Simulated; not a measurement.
# La6PdTa2, r2SCAN with spin-orbit coupling: a self-consistent calculation at fixed positions

Program: an electronic-structure code (development build), plane waves with its own PAW datasets. The cell is a known structure type with other elements put in, at an estimated volume. It was generated, and needn't be a real material.

## Input

Lengths are in Å, energies in eV and positions fractional. Keys for the starting density, mixing and convergence are left out.

```yaml
crystal:
  lattice:
    - [0.0, 3.749953, 0.0]
    - [6.754386, -1.874977, 0.0]
    - [-1.802339, 1.874977, -10.298791]
  atoms:
    - { symbol: La, position: [0.01129, 0.78154, 0.75896] }
    - { symbol: La, position: [0.98871, 0.21846, 0.24104] }
    - { symbol: Pd, position: [0.0, 0.0, 0.0] }
    - { symbol: La, position: [0.78096, 0.68914, 0.12722] }
    - { symbol: La, position: [0.21904, 0.31086, 0.87278] }
    - { symbol: Ta, position: [0.31514, 0.92395, 0.29367] }
    - { symbol: Ta, position: [0.68486, 0.07605, 0.70633] }
    - { symbol: La, position: [0.34127, 0.22245, 0.53991] }
    - { symbol: La, position: [0.65873, 0.77755, 0.46009] }
kpoints:
  mp_grid: { grid: [5, 3, 2], shift: [0.5, 0.5, 0.5] }
magnetization:
  noncollinear: true
  spin_orbit: true
scf:
  occupations: { method: gaussian, width: 0.0102 }
hamiltonian:
  pseudopotentials: { kind: paw_fr }
  xc: r2scan
basis:
  ecutwfc: 500
```

## Result

- Free energy: -64317.0676 eV per cell, -7146.3408 eV per atom (its zero depends on the PAW datasets)
- Energy extrapolated to zero smearing: -64317.0675 eV per cell
- Valence electrons: 110
- k-points at the start of the run: 15
- Spin: spinor wavefunctions, with every site's spin moment under 0.01 μB

Electrons near each atom are the smooth valence density's integral over a sphere (radii in Å: La 1.40, Pd 1.40, Ta 1.40). The spheres may overlap, only waves up to 11 Å⁻¹ are summed, and the values aren't ionic charges.

| Atom | Electrons |
|---|---|
| La 1 | 8.47 |
| La 2 | 8.47 |
| Pd 3 | 17.49 |
| La 4 | 8.49 |
| La 5 | 8.49 |
| Ta 6 | 11.65 |
| Ta 7 | 11.65 |
| La 8 | 8.52 |
| La 9 | 8.52 |

Long-wave Fourier components of the smooth valence density, as its integral over the cell times exp(-iG·r), in electrons:

| h k l | d, Å | Re | Im |
|---|---|---|---|
| 0 0 1 | 10.299 | 6.34 | 0.00 |
| 0 1 0 | 6.653 | 36.6 | 0.00 |
| 0 1 -1 | 6.087 | -4.81 | 0.00 |
| 0 1 1 | 5.195 | 12.4 | 0.00 |
| 0 0 2 | 5.149 | -4.34 | 0.00 |
| 0 1 -2 | 4.461 | -0.08 | 0.00 |
| 0 1 2 | 3.770 | 0.36 | 0.00 |
| 1 -1 1 | 3.584 | 13.6 | 0.00 |
| 1 0 0 | 3.584 | 13.6 | 0.00 |
| 1 -1 0 | 3.527 | 18.2 | 0.00 |
| 1 0 1 | 3.527 | 18.2 | 0.00 |
| 0 0 3 | 3.433 | 8.27 | 0.00 |
| 0 2 -1 | 3.338 | 9.69 | 0.00 |
| 0 2 0 | 3.327 | -3.12 | 0.00 |

This state isn't known to be the ground state.
